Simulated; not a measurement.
# Sr6Zn3N6, r2SCAN: a self-consistent calculation at fixed positions

Program: an electronic-structure code (development build), plane waves with its own PAW datasets. The cell is a slab in vacuum. It was generated, and needn't be a real material.

## Input

Lengths are in Å, energies in eV and positions fractional. Keys for the starting density, mixing and convergence are left out.

```yaml
crystal:
  lattice:
    - [5.250099, 0.0, 0.0]
    - [-0.026853, 6.750901, 0.0]
    - [0.0, 0.0, 16.708026]
  atoms:
    - { symbol: Sr, position: [0.072266, 0.404575, 0.078709] }
    - { symbol: Sr, position: [0.588225, 0.611293, 0.225349] }
    - { symbol: Sr, position: [0.068222, 0.718614, 0.376794] }
    - { symbol: Sr, position: [0.548974, 0.710427, 0.022547] }
    - { symbol: Sr, position: [0.083693, 0.883035, 0.188403] }
    - { symbol: Sr, position: [0.576195, 0.006844, 0.31924] }
    - { symbol: Zn, position: [0.526102, 0.131854, 0.121279] }
    - { symbol: Zn, position: [0.070374, 0.27183, 0.263847] }
    - { symbol: Zn, position: [0.594443, 0.407214, 0.414012] }
    - { symbol: "N", position: [0.010302, 0.722049, 0.033247] }
    - { symbol: "N", position: [0.577764, 0.87774, 0.16723] }
    - { symbol: "N", position: [0.045541, 0.038949, 0.307812] }
    - { symbol: "N", position: [0.559377, 0.382172, 0.07467] }
    - { symbol: "N", position: [0.062877, 0.545995, 0.224595] }
    - { symbol: "N", position: [0.577924, 0.7159, 0.36304] }
kpoints:
  mp_grid: { grid: [4, 3, 1], shift: [0.0, 0.5, 0.0] }
magnetization:
  spin_polarized: false
scf:
  occupations: { method: fermi_dirac }
  lower_state_search: "off"
hamiltonian:
  pseudopotentials: { kind: paw }
  xc: r2scan
basis:
  ecutwfc: 500
```

## Result

- Free energy: -33617.6012 eV per cell, -2241.1734 eV per atom (its zero depends on the PAW datasets)
- Energy extrapolated to zero smearing: -33617.4412 eV per cell
- Valence electrons: 126
- k-points at the start of the run: 7
- Spin: not polarised

Electrons near each atom are the smooth valence density's integral over a sphere (radii in Å: Sr 1.40, Zn 1.40, N 1.02). The spheres may overlap, only waves up to 11 Å⁻¹ are summed, and the values aren't ionic charges.

| Atom | Electrons |
|---|---|
| Sr 1 | 8.21 |
| Sr 2 | 8.47 |
| Sr 3 | 8.10 |
| Sr 4 | 8.15 |
| Sr 5 | 8.33 |
| Sr 6 | 8.39 |
| Zn 7 | 11.82 |
| Zn 8 | 12.00 |
| Zn 9 | 10.98 |
| N 10 | 4.56 |
| N 11 | 4.92 |
| N 12 | 4.95 |
| N 13 | 4.74 |
| N 14 | 4.76 |
| N 15 | 4.79 |

Long-wave Fourier components of the smooth valence density, as its integral over the cell times exp(-iG·r), in electrons:

| h k l | d, Å | Re | Im |
|---|---|---|---|
| 0 0 1 | 16.708 | 17.2 | -87.1 |
| 0 0 2 | 8.354 | -16.4 | -6.16 |
| 0 1 0 | 6.751 | -7.58 | 6.66 |
| 0 1 1 | 6.259 | 1.67 | 1.14 |
| 0 1 -1 | 6.259 | -0.94 | 3.79 |
| 0 0 3 | 5.569 | 12.1 | -16.4 |
| 0 1 2 | 5.251 | -19.7 | -0.13 |
| 0 1 -2 | 5.251 | -8.75 | 6.84 |
| 1 0 0 | 5.250 | -8.92 | 5.42 |
| 1 0 1 | 5.009 | -0.61 | -2.09 |
| 1 0 -1 | 5.009 | -2.96 | -4.06 |
| 1 0 2 | 4.445 | -17.9 | 8.92 |
| 1 0 -2 | 4.445 | -9.62 | 3.49 |
| 0 1 3 | 4.296 | -5.27 | 18.2 |

This state isn't known to be the ground state.
